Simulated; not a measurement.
# S8B4K2, a composed functional: a self-consistent calculation at fixed positions

Program: an electronic-structure code (development build), plane waves with its own PAW datasets. The cell is a known structure type with other elements put in, at an estimated volume. It was generated, and needn't be a real material.

## Input

Lengths are in Å, energies in eV and positions fractional. Keys for the starting density, mixing and convergence are left out.

```yaml
crystal:
  lattice:
    - [6.627572, 0.0, 0.0]
    - [3.313786, -7.827395, 0.0]
    - [2.151196, 0.0, -5.615482]
  atoms:
    - { symbol: S, position: [0.27856, 0.02848, 0.75774] }
    - { symbol: S, position: [0.30704, 0.97152, 0.25774] }
    - { symbol: B, position: [0.8687, 0.7326, 0.6278] }
    - { symbol: B, position: [0.6013, 0.2674, 0.1278] }
    - { symbol: B, position: [0.4515, 0.0402, 0.9419] }
    - { symbol: B, position: [0.4917, 0.9598, 0.4419] }
    - { symbol: S, position: [0.42618, 0.27344, 0.9512] }
    - { symbol: S, position: [0.69962, 0.72656, 0.4512] }
    - { symbol: K, position: [0.89504, 0.3074, 0.53438] }
    - { symbol: K, position: [0.20244, 0.6926, 0.03438] }
    - { symbol: S, position: [0.6853, 0.09604, 0.3305] }
    - { symbol: S, position: [0.78134, 0.90396, 0.8305] }
    - { symbol: S, position: [0.14694, 0.5682, 0.5744] }
    - { symbol: S, position: [0.71514, 0.4318, 0.0744] }
kpoints:
  mp_grid: { grid: [3, 3, 3], shift: [0.0, 0.0, 0.0] }
magnetization:
  spin_polarized: false
scf:
  occupations: { method: fermi_dirac }
  lower_state_search: "off"
hamiltonian:
  pseudopotentials: { kind: paw }
  xc: { exchange: rpw86, correlation: pbe }
basis:
  ecutwfc: 420
```

## Result

- Free energy: -11084.1357 eV per cell, -791.7240 eV per atom (its zero depends on the PAW datasets)
- Energy extrapolated to zero smearing: -11083.9587 eV per cell
- Valence electrons: 78
- k-points at the start of the run: 10
- Spin: not polarised

Electrons near each atom are the smooth valence density's integral over a sphere (radii in Å: S 1.32, B 1.15, K 1.40). The spheres may overlap, only waves up to 11 Å⁻¹ are summed, and the values aren't ionic charges.

| Atom | Electrons |
|---|---|
| S 1 | 5.54 |
| S 2 | 5.54 |
| B 3 | 3.41 |
| B 4 | 3.41 |
| B 5 | 3.28 |
| B 6 | 3.28 |
| S 7 | 5.58 |
| S 8 | 5.58 |
| K 9 | 7.84 |
| K 10 | 7.84 |
| S 11 | 5.58 |
| S 12 | 5.58 |
| S 13 | 5.40 |
| S 14 | 5.40 |

Long-wave Fourier components of the smooth valence density, as its integral over the cell times exp(-iG·r), in electrons:

| h k l | d, Å | Re | Im |
|---|---|---|---|
| 0 1 0 | 7.827 | 6.74 | 0.00 |
| 1 0 0 | 5.755 | -4.24 | 2.94 |
| 1 1 0 | 5.755 | -4.24 | 2.94 |
| 1 0 1 | 4.920 | -6.82 | -2.95 |
| 1 1 1 | 4.920 | 6.82 | 2.95 |
| 0 1 1 | 4.563 | -1.63 | -0.40 |
| 0 1 -1 | 4.563 | 1.63 | -0.40 |
| 1 2 0 | 3.989 | -15.2 | -6.67 |
| 1 -1 0 | 3.989 | -15.2 | -6.67 |
| 0 2 0 | 3.914 | -2.28 | 0.00 |
| 1 2 1 | 3.677 | 0.08 | 4.79 |
| 1 -1 1 | 3.677 | -0.08 | -4.79 |
| 1 0 -1 | 3.482 | -9.62 | -13.5 |
| 1 1 -1 | 3.482 | 9.62 | 13.5 |

This state isn't known to be the ground state.
